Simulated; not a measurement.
# Cl3Tb2, a composed functional: a self-consistent calculation at fixed positions

Program: an electronic-structure code (development build), plane waves with its own PAW datasets. The cell is a crystal's, with a point defect. It was generated, and needn't be a real material.

## Input

Lengths are in Å, energies in eV and positions fractional. Keys for the starting density, mixing and convergence are left out.

```yaml
crystal:
  lattice:
    - [-3.45264, -0.001388, 3.454054]
    - [3.462957, 0.003879, 3.464372]
    - [0.005268, 6.93669, 0.002491]
  atoms:
    - { symbol: Cl, position: [0.019304, 0.49452, 0.256266] }
    - { symbol: Cl, position: [0.550033, 0.961574, 0.708896] }
    - { symbol: Cl, position: [0.92532, 0.4384, 0.758402] }
    - { symbol: Tb, position: [0.967267, 0.022604, 0.995066] }
    - { symbol: Tb, position: [0.4663, 0.499685, 0.537313] }
kpoints:
  mp_grid: { grid: [4, 4, 3], shift: [0.0, 0.5, 0.5] }
magnetization:
  spin_polarized: false
scf:
  occupations: { method: fermi_dirac, width: 0.0722 }
  lower_state_search: "off"
hamiltonian:
  pseudopotentials: { kind: paw }
  xc: { exchange: { rpbe: 0.16, slater: 0.84 }, correlation: pbesol }
basis:
  ecutwfc: 420
```

## Result

- Free energy: -22549.2967 eV per cell, -4509.8593 eV per atom (its zero depends on the PAW datasets)
- Energy extrapolated to zero smearing: -22548.6818 eV per cell
- Valence electrons: 59
- k-points at the start of the run: 24
- Spin: not polarised

Electrons near each atom are the smooth valence density's integral over a sphere (radii in Å: Cl 1.28, Tb 1.40). The spheres may overlap, only waves up to 11 Å⁻¹ are summed, and the values aren't ionic charges.

| Atom | Electrons |
|---|---|
| Cl 1 | 6.14 |
| Cl 2 | 6.23 |
| Cl 3 | 6.24 |
| Tb 4 | 16.83 |
| Tb 5 | 16.87 |

Long-wave Fourier components of the smooth valence density, as its integral over the cell times exp(-iG·r), in electrons:

| h k l | d, Å | Re | Im |
|---|---|---|---|
| 0 0 1 | 6.937 | -1.03 | 10.4 |
| 0 1 0 | 4.898 | -5.34 | -3.16 |
| 1 0 0 | 4.884 | 5.01 | 3.40 |
| 0 1 1 | 4.004 | 26.7 | -0.38 |
| 0 1 -1 | 3.998 | 25.5 | -4.35 |
| 1 0 -1 | 3.994 | 31.7 | 13.0 |
| 1 0 1 | 3.992 | 24.4 | -2.12 |
| 0 0 2 | 3.468 | 12.4 | -6.39 |
| 1 1 0 | 3.459 | 14.4 | 1.03 |
| 1 -1 0 | 3.458 | 12.9 | 9.66 |
| 1 1 1 | 3.096 | 3.78 | -1.07 |
| 1 -1 -1 | 3.096 | 2.34 | 1.04 |
| 1 1 -1 | 3.095 | -0.73 | -2.83 |
| 1 -1 1 | 3.093 | -1.15 | 1.23 |

This state isn't known to be the ground state.
